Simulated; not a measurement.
# Cd11K3, r2SCAN: a self-consistent calculation at fixed positions

Program: an electronic-structure code (development build), plane waves with its own PAW datasets. The cell is a known structure type with other elements put in, then strained and with its atoms displaced. It was generated, and needn't be a real material.

## Input

Lengths are in Å, energies in eV and positions fractional. Keys for the starting density, mixing and convergence are left out.

```yaml
crystal:
  lattice:
    - [-2.466538, 4.928228, 7.22488]
    - [5.038099, -0.009505, 0.042862]
    - [2.447864, 4.820952, -7.158322]
  atoms:
    - { symbol: Cd, position: [0.379131, 0.112798, 0.159921] }
    - { symbol: Cd, position: [0.848742, 0.190159, 0.575562] }
    - { symbol: Cd, position: [0.566092, 0.882477, 0.861141] }
    - { symbol: Cd, position: [0.139879, 0.915009, 0.481876] }
    - { symbol: Cd, position: [0.719408, 0.361359, 0.008157] }
    - { symbol: Cd, position: [0.998586, 0.336074, 0.303132] }
    - { symbol: Cd, position: [0.298019, 0.647355, 0.998004] }
    - { symbol: Cd, position: [0.956167, 0.670069, 0.670325] }
    - { symbol: Cd, position: [0.330157, 0.479035, 0.323557] }
    - { symbol: Cd, position: [0.655602, 0.427842, 0.739111] }
    - { symbol: Cd, position: [0.52284, 0.019102, 0.476705] }
    - { symbol: K, position: [0.970045, 0.983252, 0.003856] }
    - { symbol: K, position: [0.72367, 0.714746, 0.289533] }
    - { symbol: K, position: [0.252059, 0.287147, 0.705554] }
kpoints:
  mp_grid: { grid: [3, 4, 3], shift: [0.0, 0.0, 0.0] }
magnetization:
  spin_polarized: false
scf:
  occupations: { method: gaussian, width: 0.0119 }
  lower_state_search: "off"
hamiltonian:
  pseudopotentials: { kind: paw }
  xc: r2scan
basis:
  ecutwfc: 500
```

## Result

- Free energy: -95574.4919 eV per cell, -6826.7494 eV per atom (its zero depends on the PAW datasets)
- Energy extrapolated to zero smearing: -95574.4919 eV per cell
- Valence electrons: 247
- k-points at the start of the run: 19
- Spin: not polarised

Electrons near each atom are the smooth valence density's integral over a sphere (radii in Å: Cd 1.40, K 1.40). The spheres may overlap, only waves up to 11 Å⁻¹ are summed, and the values aren't ionic charges.

| Atom | Electrons |
|---|---|
| Cd 1 | 18.84 |
| Cd 2 | 18.88 |
| Cd 3 | 18.79 |
| Cd 4 | 18.83 |
| Cd 5 | 19.13 |
| Cd 6 | 18.86 |
| Cd 7 | 18.78 |
| Cd 8 | 18.88 |
| Cd 9 | 18.78 |
| Cd 10 | 19.08 |
| Cd 11 | 18.83 |
| K 12 | 7.88 |
| K 13 | 7.90 |
| K 14 | 7.93 |

Long-wave Fourier components of the smooth valence density, as its integral over the cell times exp(-iG·r), in electrons:

| h k l | d, Å | Re | Im |
|---|---|---|---|
| 1 0 0 | 8.128 | -11.9 | 4.44 |
| 0 0 1 | 8.026 | -15.2 | 1.94 |
| 1 0 -1 | 7.212 | 10.2 | 0.50 |
| 1 0 1 | 4.874 | -69.2 | 3.13 |
| 0 1 0 | 4.781 | -3.30 | -16.7 |
| 1 -1 -1 | 4.731 | -20.1 | 10.9 |
| 1 -1 0 | 4.483 | -31.9 | -6.22 |
| 0 1 1 | 4.468 | -38.4 | 7.88 |
| 2 0 -1 | 4.335 | -58.1 | 2.48 |
| 1 0 -2 | 4.289 | -8.97 | 18.2 |
| 2 0 0 | 4.064 | -0.60 | 9.81 |
| 0 0 2 | 4.013 | 11.1 | 1.68 |
| 1 1 0 | 3.835 | 7.15 | -7.64 |
| 0 1 -1 | 3.822 | -0.23 | 9.93 |

This state isn't known to be the ground state.
